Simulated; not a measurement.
# C4O8, r2SCAN: a self-consistent calculation at fixed positions

Program: an electronic-structure code (development build), plane waves with its own PAW datasets. The cell matches entry 1010498 of the Crystallography Open Database, at 0.992 times its volume per atom.

## Input

Lengths are in Å, energies in eV and positions fractional. Keys for the starting density, mixing and convergence are left out.

```yaml
crystal:
  lattice:
    - [5.60566684, 0.0, 0.0]
    - [0.0, 5.60566684, 0.0]
    - [0.0, 0.0, 5.60566684]
  atoms:
    - { symbol: C, position: [0.0, 0.0, 0.0] }
    - { symbol: C, position: [0.5, 0.0, 0.5] }
    - { symbol: C, position: [0.5, 0.5, 0.0] }
    - { symbol: C, position: [0.0, 0.5, 0.5] }
    - { symbol: O, position: [0.113, 0.113, 0.113] }
    - { symbol: O, position: [0.387, 0.887, 0.613] }
    - { symbol: O, position: [0.613, 0.387, 0.887] }
    - { symbol: O, position: [0.887, 0.613, 0.387] }
    - { symbol: O, position: [0.887, 0.887, 0.887] }
    - { symbol: O, position: [0.613, 0.113, 0.387] }
    - { symbol: O, position: [0.387, 0.613, 0.113] }
    - { symbol: O, position: [0.113, 0.387, 0.613] }
kpoints:
  mp_grid: { grid: [3, 3, 3], shift: [0.5, 0.5, 0.5] }
magnetization:
  spin_polarized: false
scf:
  occupations: { method: methfessel_paxton, width: 0.0233 }
  lower_state_search: "off"
hamiltonian:
  pseudopotentials: { kind: paw }
  xc: r2scan
basis:
  ecutwfc: 500
```

## Result

- Free energy: -5548.9074 eV per cell, -462.4089 eV per atom (its zero depends on the PAW datasets)
- Energy extrapolated to zero smearing: -5548.9074 eV per cell
- Valence electrons: 64
- k-points at the start of the run: 4
- Spin: not polarised

Electrons near each atom are the smooth valence density's integral over a sphere (radii in Å: C 1.06, O 0.95). The spheres may overlap, only waves up to 11 Å⁻¹ are summed, and the values aren't ionic charges.

| Atom | Electrons |
|---|---|
| C 1 | 6.74 |
| C 2 | 6.74 |
| C 3 | 6.74 |
| C 4 | 6.74 |
| O 5 | 6.18 |
| O 6 | 6.18 |
| O 7 | 6.18 |
| O 8 | 6.18 |
| O 9 | 6.18 |
| O 10 | 6.18 |
| O 11 | 6.18 |
| O 12 | 6.18 |

Long-wave Fourier components of the smooth valence density, as its integral over the cell times exp(-iG·r), in electrons:

| h k l | d, Å | Re | Im |
|---|---|---|---|
| 1 1 1 | 3.236 | 24.9 | 0.00 |
| 1 1 -1 | 3.236 | 24.9 | 0.00 |
| 1 -1 1 | 3.236 | 24.9 | 0.00 |
| 1 -1 -1 | 3.236 | 24.9 | 0.00 |
| 0 0 2 | 2.803 | 12.7 | 0.00 |
| 0 2 0 | 2.803 | 12.7 | 0.00 |
| 2 0 0 | 2.803 | 12.7 | 0.00 |
| 0 2 1 | 2.507 | -20.2 | 0.00 |
| 0 2 -1 | 2.507 | 20.2 | 0.00 |
| 1 0 2 | 2.507 | -20.2 | 0.00 |
| 1 0 -2 | 2.507 | 20.2 | 0.00 |
| 2 1 0 | 2.507 | -20.2 | 0.00 |
| 2 -1 0 | 2.507 | 20.2 | 0.00 |
| 1 1 2 | 2.288 | -14.1 | 0.00 |

This state isn't known to be the ground state.
